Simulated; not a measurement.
# V2Na2Cl6, a composed functional: a self-consistent calculation at fixed positions

Program: an electronic-structure code (development build), plane waves with its own PAW datasets. The cell is a known structure type with other elements put in, at an estimated volume. It was generated, and needn't be a real material.

## Input

Lengths are in Å, energies in eV and positions fractional. Keys for the starting density, mixing and convergence are left out.

```yaml
crystal:
  lattice:
    - [6.699046, 0.0, 0.0]
    - [-3.349523, 5.801547, 0.0]
    - [0.0, 0.0, 5.678997]
  atoms:
    - { symbol: V, position: [0.0, 0.0, 0.0] }
    - { symbol: V, position: [0.0, 0.0, 0.5] }
    - { symbol: Na, position: [0.3333, 0.6667, 0.75] }
    - { symbol: Na, position: [0.6666, 0.3333, 0.25] }
    - { symbol: Cl, position: [0.1666, 0.3332, 0.25] }
    - { symbol: Cl, position: [0.8334, 0.1666, 0.75] }
    - { symbol: Cl, position: [0.6668, 0.8334, 0.25] }
    - { symbol: Cl, position: [0.8334, 0.6668, 0.75] }
    - { symbol: Cl, position: [0.1666, 0.8334, 0.25] }
    - { symbol: Cl, position: [0.3332, 0.1666, 0.75] }
kpoints:
  mp_grid: { grid: [2, 2, 2], shift: [0, 0, 0] }
magnetization:
  spin_polarized: false
scf:
  occupations: { method: fermi_dirac }
hamiltonian:
  pseudopotentials: { kind: paw }
  xc:
    exchange: pbe
    correlation: pbe
    exx: { coeff: 0.146, omega: 0.185 }
basis:
  ecutwfc: 420
```

## Result

The hybrid ran on the mesh above. Its free energy and density were then corrected to a 3×3×3 mesh, by adding the change that a PBE run showed between the two meshes.

- Free energy: -15286.5968 eV per cell, -1528.6597 eV per atom (its zero depends on the PAW datasets)
- Valence electrons: 86
- k-points at the start of the run: 6
- Spin: not polarised

Electrons near each atom are the smooth valence density's integral over a sphere (radii in Å: V 1.40, Na 1.40, Cl 1.28). The spheres may overlap, only waves up to 11 Å⁻¹ are summed, and the values aren't ionic charges.

| Atom | Electrons |
|---|---|
| V 1 | 12.32 |
| V 2 | 12.32 |
| Na 3 | 8.05 |
| Na 4 | 8.05 |
| Cl 5 | 6.31 |
| Cl 6 | 6.32 |
| Cl 7 | 6.32 |
| Cl 8 | 6.31 |
| Cl 9 | 6.32 |
| Cl 10 | 6.32 |

Long-wave Fourier components of the smooth valence density, as its integral over the cell times exp(-iG·r), in electrons:

| h k l | d, Å | Re | Im |
|---|---|---|---|
| 0 1 0 | 5.801 | 20.5 | 0.00 |
| 1 0 0 | 5.801 | 20.5 | 0.00 |
| 1 -1 0 | 5.801 | 20.5 | 0.00 |
| 0 1 1 | 4.058 | -4.20 | 0.00 |
| 0 1 -1 | 4.058 | 4.20 | 0.00 |
| 1 0 1 | 4.058 | 4.20 | 0.00 |
| 1 0 -1 | 4.058 | -4.20 | 0.00 |
| 1 -1 1 | 4.058 | -4.20 | 0.00 |
| 1 -1 -1 | 4.058 | 4.20 | 0.00 |
| 1 1 0 | 3.349 | 23.5 | 0.00 |
| 1 -2 0 | 3.349 | 23.5 | 0.00 |
| 2 -1 0 | 3.349 | 23.5 | 0.01 |
| 0 2 0 | 2.901 | -0.16 | 0.00 |
| 2 0 0 | 2.901 | -0.15 | 0.00 |

This state isn't known to be the ground state.
